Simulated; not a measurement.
# Na6P2S8, PBE: a self-consistent calculation at fixed positions

Program: an electronic-structure code (development build), plane waves with its own PAW datasets. The cell is strained, with displaced atoms. It was generated, and needn't be a real material.

## Input

Lengths are in Å, energies in eV and positions fractional. Keys for the starting density, mixing and convergence are left out.

```yaml
crystal:
  lattice:
    - [7.098246, -0.009404, -0.011717]
    - [-0.009404, 7.236961, -0.008687]
    - [-0.011926, -0.008842, 7.294958]
  atoms:
    - { symbol: Na, position: [0.998687, 0.503077, 0.437024] }
    - { symbol: Na, position: [0.495522, 0.995891, 0.574433] }
    - { symbol: Na, position: [0.498357, 0.9955, 0.068595] }
    - { symbol: Na, position: [0.002156, 0.501314, 0.930955] }
    - { symbol: Na, position: [0.000793, 0.002654, 0.998829] }
    - { symbol: Na, position: [0.501291, 0.515569, 0.505429] }
    - { symbol: P, position: [0.999085, 0.012917, 0.484717] }
    - { symbol: P, position: [0.495371, 0.491634, 0.994367] }
    - { symbol: S, position: [0.325355, 0.330751, 0.171918] }
    - { symbol: S, position: [0.336166, 0.692604, 0.825807] }
    - { symbol: S, position: [0.684456, 0.660949, 0.179491] }
    - { symbol: S, position: [0.652882, 0.319065, 0.842619] }
    - { symbol: S, position: [0.818801, 0.153032, 0.335008] }
    - { symbol: S, position: [0.835846, 0.80711, 0.662101] }
    - { symbol: S, position: [0.183009, 0.835884, 0.333067] }
    - { symbol: S, position: [0.146696, 0.190015, 0.666705] }
kpoints:
  mp_grid: { grid: [3, 3, 3], shift: [0.0, 0.5, 0.0] }
magnetization:
  spin_polarized: false
scf:
  occupations: { method: fermi_dirac }
  lower_state_search: "off"
hamiltonian:
  pseudopotentials: { kind: paw }
  xc: pbe
basis:
  ecutwfc: 420
```

## Result

- Free energy: -17659.7126 eV per cell, -1103.7320 eV per atom (its zero depends on the PAW datasets)
- Energy extrapolated to zero smearing: -17659.7126 eV per cell
- Valence electrons: 112
- k-points at the start of the run: 14
- Spin: not polarised

Electrons near each atom are the smooth valence density's integral over a sphere (radii in Å: Na 1.40, P 1.39, S 1.32). The spheres may overlap, only waves up to 11 Å⁻¹ are summed, and the values aren't ionic charges.

| Atom | Electrons |
|---|---|
| Na 1 | 8.21 |
| Na 2 | 8.20 |
| Na 3 | 8.21 |
| Na 4 | 8.20 |
| Na 5 | 8.17 |
| Na 6 | 8.19 |
| P 7 | 5.23 |
| P 8 | 5.08 |
| S 9 | 5.36 |
| S 10 | 5.29 |
| S 11 | 5.26 |
| S 12 | 5.47 |
| S 13 | 5.52 |
| S 14 | 5.26 |
| S 15 | 5.35 |
| S 16 | 5.37 |

Long-wave Fourier components of the smooth valence density, as its integral over the cell times exp(-iG·r), in electrons:

| h k l | d, Å | Re | Im |
|---|---|---|---|
| 0 0 1 | 7.295 | -0.65 | 0.29 |
| 0 1 0 | 7.237 | 0.09 | 1.19 |
| 1 0 0 | 7.098 | 0.02 | -0.16 |
| 0 1 -1 | 5.144 | 1.18 | -0.60 |
| 0 1 1 | 5.131 | 0.84 | -2.57 |
| 1 0 -1 | 5.096 | -0.64 | -0.14 |
| 1 0 1 | 5.079 | 0.30 | -0.64 |
| 1 -1 0 | 5.074 | -0.98 | 0.65 |
| 1 1 0 | 5.061 | -1.40 | -1.52 |
| 1 -1 -1 | 4.167 | 0.12 | -0.59 |
| 1 1 -1 | 4.166 | -0.09 | 1.72 |
| 1 -1 1 | 4.164 | -1.00 | -2.44 |
| 1 1 1 | 4.150 | 0.80 | 1.05 |
| 0 0 2 | 3.647 | 22.9 | -0.12 |

This state isn't known to be the ground state.
